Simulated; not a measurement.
# NGd3Au, r2SCAN: a self-consistent calculation at fixed positions

Program: an electronic-structure code (development build), plane waves with its own PAW datasets. The cell is disordered. It was generated, and needn't be a real material.

## Input

Lengths are in Å, energies in eV and positions fractional. Keys for the starting density, mixing and convergence are left out.

```yaml
crystal:
  lattice:
    - [5.155314, -0.894263, 0.242222]
    - [-1.058261, 4.580824, 0.214575]
    - [-0.215695, -0.299723, 4.945966]
  atoms:
    - { symbol: "N", position: [0.486518, 0.91215, 0.478971] }
    - { symbol: Gd, position: [0.635442, 0.53943, 0.243475] }
    - { symbol: Gd, position: [0.069865, 0.129626, 0.533264] }
    - { symbol: Gd, position: [0.245141, 0.83833, 0.029819] }
    - { symbol: Au, position: [0.653656, 0.29898, 0.739222] }
kpoints:
  mp_grid: { grid: [4, 4, 4], shift: [0.5, 0.5, 0.0] }
magnetization:
  spin_polarized: false
scf:
  occupations: { method: fermi_dirac, width: 0.0268 }
  lower_state_search: standard
hamiltonian:
  pseudopotentials: { kind: paw }
  xc: r2scan
basis:
  ecutwfc: 500
```

## Result

- Free energy: -41563.4410 eV per cell, -8312.6882 eV per atom (its zero depends on the PAW datasets)
- Energy extrapolated to zero smearing: -41563.4388 eV per cell
- Valence electrons: 78
- k-points at the start of the run: 32
- Spin: not polarised

Electrons near each atom are the smooth valence density's integral over a sphere (radii in Å: N 1.02, Gd 1.40, Au 1.40). The spheres may overlap, only waves up to 11 Å⁻¹ are summed, and the values aren't ionic charges.

| Atom | Electrons |
|---|---|
| N 1 | 4.70 |
| Gd 2 | 16.10 |
| Gd 3 | 15.96 |
| Gd 4 | 16.00 |
| Au 5 | 18.18 |

Long-wave Fourier components of the smooth valence density, as its integral over the cell times exp(-iG·r), in electrons:

| h k l | d, Å | Re | Im |
|---|---|---|---|
| 0 0 1 | 4.959 | -4.73 | 1.14 |
| 1 0 0 | 4.833 | -9.36 | 2.99 |
| 0 1 0 | 4.343 | 2.29 | -7.06 |
| 1 -1 0 | 4.113 | -0.47 | -19.5 |
| 1 0 1 | 3.484 | -9.29 | -3.71 |
| 1 0 -1 | 3.438 | -2.78 | -9.62 |
| 0 1 1 | 3.270 | 13.4 | 23.4 |
| 0 1 -1 | 3.264 | -23.5 | 9.17 |
| 1 -1 1 | 3.181 | -13.3 | -23.5 |
| 1 -1 -1 | 3.151 | -16.6 | 1.10 |
| 1 1 0 | 2.747 | 23.6 | -21.8 |
| 2 -1 0 | 2.575 | 15.5 | 14.4 |
| 0 0 2 | 2.480 | 0.71 | -8.02 |
| 2 0 0 | 2.416 | -4.86 | -23.7 |

This state isn't known to be the ground state.
